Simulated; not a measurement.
# Tb2Cd4Cu2, PBE: a self-consistent calculation at fixed positions

Program: an electronic-structure code (development build), plane waves with its own PAW datasets. The cell is a known structure type with other elements put in, then strained and with its atoms displaced. It was generated, and needn't be a real material.

## Input

Lengths are in Å, energies in eV and positions fractional. Keys for the starting density, mixing and convergence are left out.

```yaml
crystal:
  lattice:
    - [4.019616, -0.001811, 0.016653]
    - [-0.001811, 4.024688, -0.027563]
    - [0.042321, -0.07005, 10.170971]
  atoms:
    - { symbol: Tb, position: [0.250559, 0.256308, 0.243232], spin: 6.0 }
    - { symbol: Tb, position: [0.758883, 0.751508, 0.762242], spin: -6.0 }
    - { symbol: Cd, position: [0.744436, 0.241151, 0.997183] }
    - { symbol: Cd, position: [0.239754, 0.747017, 0.000224] }
    - { symbol: Cd, position: [0.748697, 0.759299, 0.339586] }
    - { symbol: Cd, position: [0.248177, 0.257258, 0.664028] }
    - { symbol: Cu, position: [0.750389, 0.23818, 0.496566], spin: 1.0 }
    - { symbol: Cu, position: [0.252195, 0.737328, 0.498523], spin: -1.0 }
kpoints:
  mp_grid: { grid: [5, 5, 2], shift: [0.0, 0.5, 0.5] }
magnetization:
  spin_polarized: true
scf:
  occupations: { method: fermi_dirac }
hamiltonian:
  pseudopotentials: { kind: paw }
  xc: pbe
basis:
  ecutwfc: 420
```

## Result

- Free energy: -66155.2659 eV per cell, -8269.4082 eV per atom (its zero depends on the PAW datasets)
- Energy extrapolated to zero smearing: -66155.0119 eV per cell
- Valence electrons: 156
- k-points at the start of the run: 25
- Spin: collinear
- Total spin moment of the cell: about 0.0 μB

Electrons near each atom are the smooth valence density's integral over a sphere (radii in Å: Tb 1.40, Cd 1.40, Cu 1.40). The spheres may overlap, only waves up to 11 Å⁻¹ are summed, and the values aren't ionic charges. The spin moments are the program's own, from other spheres that don't overlap.

| Atom | Electrons | Spin moment, μB |
|---|---|---|
| Tb 1 | 16.78 | 5.82 |
| Tb 2 | 16.78 | -5.82 |
| Cd 3 | 18.89 | 0.00 |
| Cd 4 | 18.89 | 0.00 |
| Cd 5 | 19.08 | 0.00 |
| Cd 6 | 19.05 | -0.01 |
| Cu 7 | 18.50 | 0.00 |
| Cu 8 | 18.49 | 0.00 |

Long-wave Fourier components of the smooth valence density, as its integral over the cell times exp(-iG·r), in electrons:

| h k l | d, Å | Re | Im |
|---|---|---|---|
| 0 0 1 | 10.170 | -16.6 | -0.06 |
| 0 0 2 | 5.085 | 22.4 | 3.04 |
| 0 1 0 | 4.024 | 0.28 | 0.02 |
| 1 0 0 | 4.019 | 1.06 | 0.01 |
| 0 1 -1 | 3.760 | 1.04 | 0.91 |
| 1 0 1 | 3.749 | 0.00 | 1.23 |
| 1 0 -1 | 3.728 | 1.30 | -0.85 |
| 0 1 1 | 3.725 | 0.03 | -0.50 |
| 0 0 3 | 3.390 | 22.9 | -1.47 |
| 0 1 -2 | 3.177 | 27.5 | -0.72 |
| 1 0 2 | 3.166 | -28.9 | 0.52 |
| 1 0 -2 | 3.141 | 28.0 | 0.84 |
| 0 1 2 | 3.135 | -25.8 | 2.10 |
| 1 -1 0 | 2.845 | -6.29 | 3.59 |

This state isn't known to be the ground state. An open f shell has many self-consistent states, and a run often ends in a higher one.
